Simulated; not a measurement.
# Ru2Ce2Si2, PBE: a self-consistent calculation at fixed positions

Program: an electronic-structure code (development build), plane waves with its own PAW datasets. The cell is disordered. It was generated, and needn't be a real material.

## Input

Lengths are in Å, energies in eV and positions fractional. Keys for the starting density, mixing and convergence are left out.

```yaml
crystal:
  lattice:
    - [4.218788, 0.087297, 0.879889]
    - [0.082216, 5.295486, -0.472784]
    - [0.395394, 0.271771, 5.79967]
  atoms:
    - { symbol: Ru, position: [0.39808, 0.362149, 0.637279] }
    - { symbol: Ru, position: [0.745087, 0.725809, 0.729555] }
    - { symbol: Ce, position: [0.005378, 0.565009, 0.097029] }
    - { symbol: Ce, position: [0.362683, 0.865598, 0.424346] }
    - { symbol: Si, position: [0.84525, 0.202438, 0.782558] }
    - { symbol: Si, position: [0.468294, 0.302075, 0.210939] }
kpoints:
  mp_grid: { grid: [4, 4, 3], shift: [0.0, 0.5, 0.5] }
magnetization:
  spin_polarized: false
scf:
  occupations: { method: fermi_dirac }
  lower_state_search: "off"
hamiltonian:
  pseudopotentials: { kind: paw }
  xc: pbe
basis:
  ecutwfc: 420
```

## Result

- Free energy: -26179.9251 eV per cell, -4363.3208 eV per atom (its zero depends on the PAW datasets)
- Energy extrapolated to zero smearing: -26179.7813 eV per cell
- Valence electrons: 64
- k-points at the start of the run: 24
- Spin: not polarised

Electrons near each atom are the smooth valence density's integral over a sphere (radii in Å: Ru 1.40, Ce 1.40, Si 1.40). The spheres may overlap, only waves up to 11 Å⁻¹ are summed, and the values aren't ionic charges.

| Atom | Electrons |
|---|---|
| Ru 1 | 15.32 |
| Ru 2 | 15.11 |
| Ce 3 | 9.62 |
| Ce 4 | 9.57 |
| Si 5 | 3.45 |
| Si 6 | 3.63 |

Long-wave Fourier components of the smooth valence density, as its integral over the cell times exp(-iG·r), in electrons:

| h k l | d, Å | Re | Im |
|---|---|---|---|
| 0 0 1 | 5.596 | -10.1 | 15.0 |
| 0 1 0 | 5.310 | -13.1 | 7.65 |
| 1 0 0 | 4.147 | -8.60 | 0.57 |
| 0 1 -1 | 3.947 | -2.75 | 6.08 |
| 1 0 1 | 3.874 | 4.49 | 1.15 |
| 0 1 1 | 3.764 | -4.62 | -3.52 |
| 1 1 0 | 3.316 | -12.4 | 6.53 |
| 1 -1 0 | 3.223 | 10.3 | -5.66 |
| 1 -1 1 | 3.138 | -7.10 | 21.0 |
| 1 1 1 | 3.122 | -8.48 | -6.30 |
| 1 0 -1 | 2.968 | 19.0 | 11.2 |
| 0 0 2 | 2.798 | -7.84 | -11.8 |
| 1 0 2 | 2.682 | 0.46 | -7.50 |
| 0 2 0 | 2.655 | -8.56 | 6.71 |

This state isn't known to be the ground state.
